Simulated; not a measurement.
# Cl16Sb2I6, a composed functional: a self-consistent calculation at fixed positions

Program: an electronic-structure code (development build), plane waves with its own PAW datasets. The cell is strained, with displaced atoms. It was generated, and needn't be a real material.

## Input

Lengths are in Å, energies in eV and positions fractional. Keys for the starting density, mixing and convergence are left out.

```yaml
crystal:
  lattice:
    - [5.991716, -0.068729, -7.544776]
    - [0.999115, 6.896933, -0.025545]
    - [7.921023, 0.022724, 7.564571]
  atoms:
    - { symbol: Cl, position: [0.307645, 0.241613, 0.20086] }
    - { symbol: Cl, position: [0.793498, 0.253069, 0.707866] }
    - { symbol: Cl, position: [0.226328, 0.74819, 0.287652] }
    - { symbol: Cl, position: [0.694002, 0.75891, 0.791251] }
    - { symbol: Cl, position: [0.174576, 0.219131, 0.672378] }
    - { symbol: Cl, position: [0.667712, 0.227174, 0.140905] }
    - { symbol: Cl, position: [0.320312, 0.783306, 0.842094] }
    - { symbol: Cl, position: [0.837944, 0.750828, 0.347128] }
    - { symbol: Cl, position: [0.134749, 0.70364, 0.573391] }
    - { symbol: Cl, position: [0.641021, 0.718729, 0.076001] }
    - { symbol: Cl, position: [0.33903, 0.277971, 0.921623] }
    - { symbol: Cl, position: [0.852373, 0.295819, 0.426072] }
    - { symbol: Sb, position: [0.248575, 0.513916, 0.757715] }
    - { symbol: Sb, position: [0.750785, 0.488941, 0.246955] }
    - { symbol: I, position: [0.006092, 0.99651, 0.995281] }
    - { symbol: I, position: [0.495685, 0.987993, 0.50748] }
    - { symbol: I, position: [0.257816, 0.215595, 0.410597] }
    - { symbol: I, position: [0.750334, 0.225641, 0.933144] }
    - { symbol: I, position: [0.258284, 0.769115, 0.091054] }
    - { symbol: I, position: [0.76387, 0.764596, 0.599066] }
    - { symbol: Cl, position: [0.452486, 0.441315, 0.662011] }
    - { symbol: Cl, position: [0.954876, 0.474046, 0.148314] }
    - { symbol: Cl, position: [0.049316, 0.528721, 0.850634] }
    - { symbol: Cl, position: [0.536309, 0.53868, 0.347406] }
kpoints:
  mp_grid: { grid: [2, 3, 2], shift: [0.5, 0.0, 0.5] }
magnetization:
  spin_polarized: false
scf:
  occupations: { method: fermi_dirac }
  lower_state_search: "off"
hamiltonian:
  pseudopotentials: { kind: paw }
  xc:
    exchange: { pbe: { weight: 1.0, kappa: 0.826, mu: 0.1478 } }
    correlation: pbesol
basis:
  ecutwfc: 420
```

## Result

- Free energy: -74672.3009 eV per cell, -3111.3459 eV per atom (its zero depends on the PAW datasets)
- Energy extrapolated to zero smearing: -74672.2941 eV per cell
- Valence electrons: 244
- k-points at the start of the run: 6
- Spin: not polarised

Electrons near each atom are the smooth valence density's integral over a sphere (radii in Å: Cl 1.28, Sb 1.40, I 1.40). The spheres may overlap, only waves up to 11 Å⁻¹ are summed, and the values aren't ionic charges.

| Atom | Electrons |
|---|---|
| Cl 1 | 6.14 |
| Cl 2 | 6.10 |
| Cl 3 | 6.28 |
| Cl 4 | 6.22 |
| Cl 5 | 6.17 |
| Cl 6 | 6.24 |
| Cl 7 | 6.24 |
| Cl 8 | 6.20 |
| Cl 9 | 6.18 |
| Cl 10 | 6.17 |
| Cl 11 | 6.22 |
| Cl 12 | 6.20 |
| Sb 13 | 13.38 |
| Sb 14 | 13.24 |
| I 15 | 15.03 |
| I 16 | 15.02 |
| I 17 | 14.97 |
| I 18 | 14.98 |
| I 19 | 15.13 |
| I 20 | 15.04 |
| Cl 21 | 6.20 |
| Cl 22 | 6.21 |
| Cl 23 | 6.27 |
| Cl 24 | 6.16 |

Long-wave Fourier components of the smooth valence density, as its integral over the cell times exp(-iG·r), in electrons:

| h k l | d, Å | Re | Im |
|---|---|---|---|
| 0 0 1 | 10.839 | 4.20 | 1.19 |
| 1 0 0 | 9.551 | -0.88 | -2.41 |
| 1 0 -1 | 7.553 | 16.4 | -2.49 |
| 0 1 0 | 6.900 | -13.0 | 1.41 |
| 1 0 1 | 6.832 | 25.9 | 2.40 |
| 0 1 1 | 6.140 | -1.53 | -0.80 |
| 1 1 0 | 5.865 | -0.36 | -2.18 |
| 0 1 -1 | 5.547 | 1.89 | -3.84 |
| 0 0 2 | 5.420 | 7.06 | -2.96 |
| 1 -1 0 | 5.356 | -3.45 | -4.18 |
| 1 1 1 | 5.231 | 26.1 | -2.27 |
| 1 -1 -1 | 5.101 | 17.2 | 0.85 |
| 1 1 -1 | 5.088 | 83.3 | 4.12 |
| 1 0 -2 | 4.932 | -3.87 | 1.79 |

This state isn't known to be the ground state.
